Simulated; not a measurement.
# S4In4, PBE: a self-consistent calculation at fixed positions

Program: an electronic-structure code (development build), plane waves with its own PAW datasets. The cell is a known structure type with other elements put in, at an estimated volume. It was generated, and needn't be a real material.

## Input

Lengths are in Å, energies in eV and positions fractional. Keys for the starting density, mixing and convergence are left out.

```yaml
crystal:
  lattice:
    - [4.546497, 0.0, 0.0]
    - [2.273249, -6.782656, 0.0]
    - [0.0, 0.0, -6.782656]
  atoms:
    - { symbol: S, position: [0.4461, 0.1078, 0.75] }
    - { symbol: S, position: [0.5539, 0.8922, 0.25] }
    - { symbol: In, position: [0.0966, 0.8068, 0.9435] }
    - { symbol: In, position: [0.9034, 0.1932, 0.4435] }
    - { symbol: In, position: [0.9034, 0.1932, 0.0565] }
    - { symbol: In, position: [0.0966, 0.8068, 0.5565] }
    - { symbol: S, position: [0.7264, 0.5472, 0.75] }
    - { symbol: S, position: [0.2736, 0.4528, 0.25] }
kpoints:
  mp_grid: { grid: [4, 3, 3], shift: [0.0, 0.0, 0.5] }
magnetization:
  spin_polarized: false
scf:
  occupations: { method: fermi_dirac }
  lower_state_search: "off"
hamiltonian:
  pseudopotentials: { kind: paw }
  xc: pbe
basis:
  ecutwfc: 420
```

## Result

- Free energy: -25997.6987 eV per cell, -3249.7123 eV per atom (its zero depends on the PAW datasets)
- Energy extrapolated to zero smearing: -25997.6033 eV per cell
- Valence electrons: 76
- k-points at the start of the run: 14
- Spin: not polarised

Electrons near each atom are the smooth valence density's integral over a sphere (radii in Å: S 1.32, In 1.40). The spheres may overlap, only waves up to 11 Å⁻¹ are summed, and the values aren't ionic charges.

| Atom | Electrons |
|---|---|
| S 1 | 5.03 |
| S 2 | 5.03 |
| In 3 | 11.31 |
| In 4 | 11.31 |
| In 5 | 11.31 |
| In 6 | 11.31 |
| S 7 | 5.00 |
| S 8 | 5.00 |

Long-wave Fourier components of the smooth valence density, as the integral over the cell of the density times exp(-iG·r), in electrons:

| h k l | d, Å | Re | Im |
|---|---|---|---|
| 0 1 0 | 6.783 | 14.0 | 0.00 |
| 0 1 1 | 4.796 | -10.2 | 0.00 |
| 0 1 -1 | 4.796 | 10.2 | 0.00 |
| 1 0 0 | 4.311 | 22.5 | 0.00 |
| 1 1 0 | 4.311 | 22.5 | 0.00 |
| 1 0 1 | 3.638 | 2.43 | 0.00 |
| 1 0 -1 | 3.638 | -2.43 | 0.00 |
| 1 1 1 | 3.638 | -2.43 | 0.00 |
| 1 1 -1 | 3.638 | 2.43 | 0.00 |
| 0 2 0 | 3.391 | -18.2 | 0.00 |
| 0 0 2 | 3.391 | 12.3 | 0.00 |
| 1 2 0 | 3.206 | -8.18 | 0.00 |
| 1 -1 0 | 3.206 | -8.19 | 0.00 |
| 0 2 1 | 3.033 | 1.03 | 0.00 |

This state isn't known to be the ground state.
